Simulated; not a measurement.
# WSi17C18, PBE +U: a self-consistent calculation at fixed positions

Program: an electronic-structure code (development build), plane waves with its own PAW datasets. The cell is a crystal's, with a point defect. It was generated, and needn't be a real material.

## Input

Lengths are in Å, energies in eV and positions fractional. Keys for the starting density, mixing and convergence are left out.

```yaml
crystal:
  lattice:
    - [9.26872055, 0.0, 0.0]
    - [-4.63436028, 8.02694746, 0.0]
    - [0.0, 0.0, 4.98966123]
  atoms:
    - { symbol: W, position: [0.111111111, 0.888888889, 0.0], spin: 1.0 }
    - { symbol: Si, position: [0.111111111, 0.222222222, 0.0] }
    - { symbol: Si, position: [0.111111111, 0.555555556, 0.0] }
    - { symbol: Si, position: [0.444444444, 0.888888889, 0.0] }
    - { symbol: Si, position: [0.444444444, 0.222222222, 0.0] }
    - { symbol: Si, position: [0.444444444, 0.555555556, 0.0] }
    - { symbol: Si, position: [0.777777778, 0.888888889, 0.0] }
    - { symbol: Si, position: [0.777777778, 0.222222222, 0.0] }
    - { symbol: Si, position: [0.777777778, 0.555555556, 0.0] }
    - { symbol: Si, position: [0.222222222, 0.777777778, 0.5] }
    - { symbol: Si, position: [0.222222222, 0.111111111, 0.5] }
    - { symbol: Si, position: [0.222222222, 0.444444444, 0.5] }
    - { symbol: Si, position: [0.555555556, 0.777777778, 0.5] }
    - { symbol: Si, position: [0.555555556, 0.111111111, 0.5] }
    - { symbol: Si, position: [0.555555556, 0.444444444, 0.5] }
    - { symbol: Si, position: [0.888888889, 0.777777778, 0.5] }
    - { symbol: Si, position: [0.888888889, 0.111111111, 0.5] }
    - { symbol: Si, position: [0.888888889, 0.444444444, 0.5] }
    - { symbol: C, position: [0.111111111, 0.888888889, 0.374504766] }
    - { symbol: C, position: [0.111111111, 0.222222222, 0.379] }
    - { symbol: C, position: [0.111111111, 0.555555556, 0.379] }
    - { symbol: C, position: [0.444444444, 0.888888889, 0.379] }
    - { symbol: C, position: [0.444444444, 0.222222222, 0.379] }
    - { symbol: C, position: [0.444444444, 0.555555556, 0.379] }
    - { symbol: C, position: [0.777777778, 0.888888889, 0.379] }
    - { symbol: C, position: [0.777777778, 0.222222222, 0.379] }
    - { symbol: C, position: [0.777777778, 0.555555556, 0.379] }
    - { symbol: C, position: [0.220898823, 0.779101177, 0.880441182] }
    - { symbol: C, position: [0.220898823, 0.108464312, 0.880441182] }
    - { symbol: C, position: [0.222222222, 0.444444444, 0.879] }
    - { symbol: C, position: [0.555555556, 0.777777778, 0.879] }
    - { symbol: C, position: [0.555555556, 0.111111111, 0.879] }
    - { symbol: C, position: [0.555555556, 0.444444444, 0.879] }
    - { symbol: C, position: [0.891535688, 0.779101177, 0.880441182] }
    - { symbol: C, position: [0.888888889, 0.111111111, 0.879] }
    - { symbol: C, position: [0.888888889, 0.444444444, 0.879] }
kpoints:
  mp_grid: { grid: [3, 3, 4], shift: [0.0, 0.0, 0.0] }
magnetization:
  spin_polarized: true
scf:
  occupations: { method: gaussian, width: 0.0977 }
hamiltonian:
  pseudopotentials: { kind: paw }
  xc: pbe
  hubbard:
    projectors: all-electron-ortho-atomic
    sites: [{ species: W, l: d, u_eff: 6.24 }]
basis:
  ecutwfc: 420
total_charge: 1
```

## Result

- Free energy: -25716.6719 eV per cell, -714.3520 eV per atom (its zero depends on the PAW datasets)
- Energy extrapolated to zero smearing: -25716.6719 eV per cell
- Valence electrons: 153
- k-points at the start of the run: 19 (the crystal's symmetry wasn't imposed)
- Spin: collinear
- Total spin moment of the cell: about 1.0 μB

Electrons near each atom are the smooth valence density's integral over a sphere (radii in Å: W 1.40, Si 1.40, C 1.06). The spheres may overlap, only waves up to 11 Å⁻¹ are summed, and the values aren't ionic charges. The spin moments are the program's own, from other spheres that don't overlap.

| Atom | Electrons | Spin moment, μB |
|---|---|---|
| W 1 | 13.76 | 0.35 |
| Si 2 | 4.50 | 0.01 |
| Si 3 | 4.50 | 0.01 |
| Si 4 | 4.49 | 0.00 |
| Si 5 | 4.50 | 0.01 |
| Si 6 | 4.51 | 0.00 |
| Si 7 | 4.49 | 0.00 |
| Si 8 | 4.50 | 0.00 |
| Si 9 | 4.50 | 0.01 |
| Si 10 | 4.50 | 0.01 |
| Si 11 | 4.48 | 0.00 |
| Si 12 | 4.51 | 0.00 |
| Si 13 | 4.51 | 0.00 |
| Si 14 | 4.51 | 0.00 |
| Si 15 | 4.51 | 0.00 |
| Si 16 | 4.50 | 0.01 |
| Si 17 | 4.51 | 0.00 |
| Si 18 | 4.51 | 0.00 |
| C 19 | 4.43 | -0.01 |
| C 20 | 4.25 | 0.00 |
| C 21 | 4.25 | 0.00 |
| C 22 | 4.25 | 0.00 |
| C 23 | 4.25 | 0.00 |
| C 24 | 4.25 | 0.00 |
| C 25 | 4.25 | 0.00 |
| C 26 | 4.25 | 0.00 |
| C 27 | 4.25 | 0.00 |
| C 28 | 4.43 | -0.01 |
| C 29 | 4.43 | -0.01 |
| C 30 | 4.25 | 0.00 |
| C 31 | 4.25 | 0.00 |
| C 32 | 4.25 | 0.00 |
| C 33 | 4.25 | 0.00 |
| C 34 | 4.43 | -0.01 |
| C 35 | 4.25 | 0.00 |
| C 36 | 4.25 | 0.00 |

Eigenvalues of the Hubbard occupation matrices (spin up; spin down):

- W 1 5d: 0.23 0.48 0.51 0.51 0.92; 0.17 0.21 0.46 0.48 0.48

Long-wave Fourier components of the smooth valence density, as its integral over the cell times exp(-iG·r), in electrons:

| h k l | d, Å | Re | Im |
|---|---|---|---|
| 0 1 0 | 8.027 | 7.14 | 5.94 |
| 1 -1 0 | 8.027 | 1.57 | -9.15 |
| 1 0 0 | 8.027 | 7.14 | -5.93 |
| 0 0 1 | 4.990 | 8.37 | -0.19 |
| 1 -2 0 | 4.634 | -4.12 | -7.13 |
| 1 1 0 | 4.634 | 8.23 | 0.00 |
| 2 -1 0 | 4.634 | -4.09 | -7.07 |
| 0 1 1 | 4.238 | 6.18 | 5.08 |
| 0 1 -1 | 4.238 | 6.01 | 5.08 |
| 1 -1 1 | 4.238 | 1.32 | -7.87 |
| 1 -1 -1 | 4.238 | 1.40 | -7.80 |
| 1 0 1 | 4.238 | 6.06 | -5.11 |
| 1 0 -1 | 4.238 | 6.16 | -5.07 |
| 0 2 0 | 4.013 | 1.53 | 7.57 |

This state isn't known to be the ground state.
